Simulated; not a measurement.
# Cd4As3, a composed functional: a self-consistent calculation at fixed positions

Program: an electronic-structure code (development build), plane waves with its own PAW datasets. The cell is a crystal's, with a point defect. It was generated, and needn't be a real material.

## Input

Lengths are in Å, energies in eV and positions fractional. Keys for the starting density, mixing and convergence are left out.

```yaml
crystal:
  lattice:
    - [4.490495, 0.03713, -0.00992]
    - [0.03713, 4.453627, 0.017278]
    - [-0.023784, 0.041426, 10.75485]
  atoms:
    - { symbol: Cd, position: [0.014704, 0.493221, 0.165721] }
    - { symbol: Cd, position: [0.504363, 0.007102, 0.167686] }
    - { symbol: Cd, position: [0.006266, 0.49431, 0.830757] }
    - { symbol: Cd, position: [0.513978, 0.992932, 0.828293] }
    - { symbol: As, position: [0.49509, 0.507972, 0.300477] }
    - { symbol: As, position: [0.510738, 0.522522, 0.703883] }
    - { symbol: As, position: [0.01167, 0.008198, 0.995942] }
kpoints:
  mp_grid: { grid: [4, 4, 2], shift: [0.5, 0.5, 0.5] }
magnetization:
  spin_polarized: false
scf:
  occupations: { method: fermi_dirac, width: 0.0182 }
  lower_state_search: "off"
hamiltonian:
  pseudopotentials: { kind: paw }
  xc: { exchange: r2scan, correlation: pbesol }
basis:
  ecutwfc: 500
```

## Result

- Free energy: -47718.1857 eV per cell, -6816.8837 eV per atom (its zero depends on the PAW datasets)
- Energy extrapolated to zero smearing: -47718.1826 eV per cell
- Valence electrons: 125
- k-points at the start of the run: 16
- Spin: not polarised

Electrons near each atom are the smooth valence density's integral over a sphere (radii in Å: Cd 1.40, As 1.40). The spheres may overlap, only waves up to 11 Å⁻¹ are summed, and the values aren't ionic charges.

| Atom | Electrons |
|---|---|
| Cd 1 | 18.74 |
| Cd 2 | 18.74 |
| Cd 3 | 18.77 |
| Cd 4 | 18.78 |
| As 5 | 14.02 |
| As 6 | 14.10 |
| As 7 | 14.08 |

Long-wave Fourier components of the smooth valence density, as its integral over the cell times exp(-iG·r), in electrons:

| h k l | d, Å | Re | Im |
|---|---|---|---|
| 0 0 1 | 10.755 | 43.4 | 0.93 |
| 0 0 2 | 5.377 | -44.5 | 0.39 |
| 1 0 0 | 4.490 | -12.5 | -0.72 |
| 0 1 0 | 4.453 | -12.3 | 0.43 |
| 1 0 -1 | 4.150 | 22.1 | -1.46 |
| 1 0 1 | 4.137 | 16.7 | -0.88 |
| 0 1 1 | 4.126 | 16.2 | -1.60 |
| 0 1 -1 | 4.103 | 20.9 | -2.21 |
| 0 0 3 | 3.585 | -30.9 | -1.97 |
| 1 0 -2 | 3.454 | 30.5 | -1.32 |
| 0 1 2 | 3.443 | 27.6 | -1.81 |
| 1 0 2 | 3.439 | 28.9 | -0.87 |
| 0 1 -2 | 3.417 | 28.8 | -1.72 |
| 1 1 0 | 3.188 | -24.8 | -1.33 |

This state isn't known to be the ground state.
